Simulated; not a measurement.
# Li8Pb3, PBE: a self-consistent calculation at fixed positions

Program: an electronic-structure code (development build), plane waves with its own PAW datasets. The cell is a slab in vacuum. It was generated, and needn't be a real material.

## Input

Lengths are in Å, energies in eV and positions fractional. Keys for the starting density, mixing and convergence are left out.

```yaml
crystal:
  lattice:
    - [4.831303, 0.0, 0.0]
    - [-2.517327, 4.096855, 0.0]
    - [0.0, 0.0, 27.23583858]
  atoms:
    - { symbol: Li, position: [0.443272, 0.559376, 0.57411173] }
    - { symbol: Li, position: [0.144377, 0.910314, 0.61169665] }
    - { symbol: Li, position: [0.472702, 0.548214, 0.68791121] }
    - { symbol: Li, position: [0.100393, 0.898318, 0.49563074] }
    - { symbol: Pb, position: [0.831186, 0.244561, 0.65080203] }
    - { symbol: Pb, position: [0.802333, 0.230722, 0.5362842] }
    - { symbol: Pb, position: [0.097167, 0.909336, 0.3861457] }
    - { symbol: Li, position: [0.447568, 0.586191, 0.4593392] }
    - { symbol: Li, position: [0.710666, 0.259066, 0.31208879] }
    - { symbol: Li, position: [0.439836, 0.606724, 0.34345028] }
    - { symbol: Li, position: [0.778183, 0.226184, 0.42273943] }
kpoints:
  mp_grid: { grid: [5, 5, 1], shift: [0.5, 0.5, 0.0] }
magnetization:
  spin_polarized: false
scf:
  occupations: { method: cold, width: 0.2806 }
  lower_state_search: "off"
hamiltonian:
  pseudopotentials: { kind: paw }
  xc: pbe
efield:
  axis: 3
  dipole_correction: true
basis:
  ecutwfc: 420
```

## Result

- Free energy: -37358.6740 eV per cell, -3396.2431 eV per atom (its zero depends on the PAW datasets)
- Energy extrapolated to zero smearing: -37358.6739 eV per cell
- Valence electrons: 66
- k-points at the start of the run: 13
- Spin: not polarised

Electrons near each atom are the smooth valence density's integral over a sphere (radii in Å: Li 1.40, Pb 1.40). The spheres may overlap, only waves up to 11 Å⁻¹ are summed, and the values aren't ionic charges.

| Atom | Electrons |
|---|---|
| Li 1 | 2.60 |
| Li 2 | 2.56 |
| Li 3 | 2.46 |
| Li 4 | 2.61 |
| Pb 5 | 12.07 |
| Pb 6 | 12.08 |
| Pb 7 | 12.07 |
| Li 8 | 2.47 |
| Li 9 | 2.36 |
| Li 10 | 2.54 |
| Li 11 | 2.61 |

Long-wave Fourier components of the smooth valence density, as its integral over the cell times exp(-iG·r), in electrons:

| h k l | d, Å | Re | Im |
|---|---|---|---|
| 0 0 1 | 27.236 | -49.4 | 3.87 |
| 0 0 2 | 13.618 | 13.8 | -3.92 |
| 0 0 3 | 9.079 | 13.1 | 0.78 |
| 0 0 4 | 6.809 | -16.3 | 0.87 |
| 0 0 5 | 5.447 | 3.05 | 2.84 |
| 0 0 6 | 4.539 | 8.84 | -10.5 |
| 1 -1 0 | 4.207 | -10.8 | 1.92 |
| 1 -1 1 | 4.157 | -1.24 | -8.43 |
| 1 -1 -1 | 4.157 | 18.0 | 6.06 |
| 1 0 0 | 4.116 | 10.9 | 10.7 |
| 0 1 0 | 4.097 | 6.10 | -12.0 |
| 1 0 1 | 4.070 | -18.0 | -8.10 |
| 1 0 -1 | 4.070 | -0.19 | -7.60 |
| 0 1 1 | 4.051 | 4.74 | 4.19 |

This state isn't known to be the ground state.
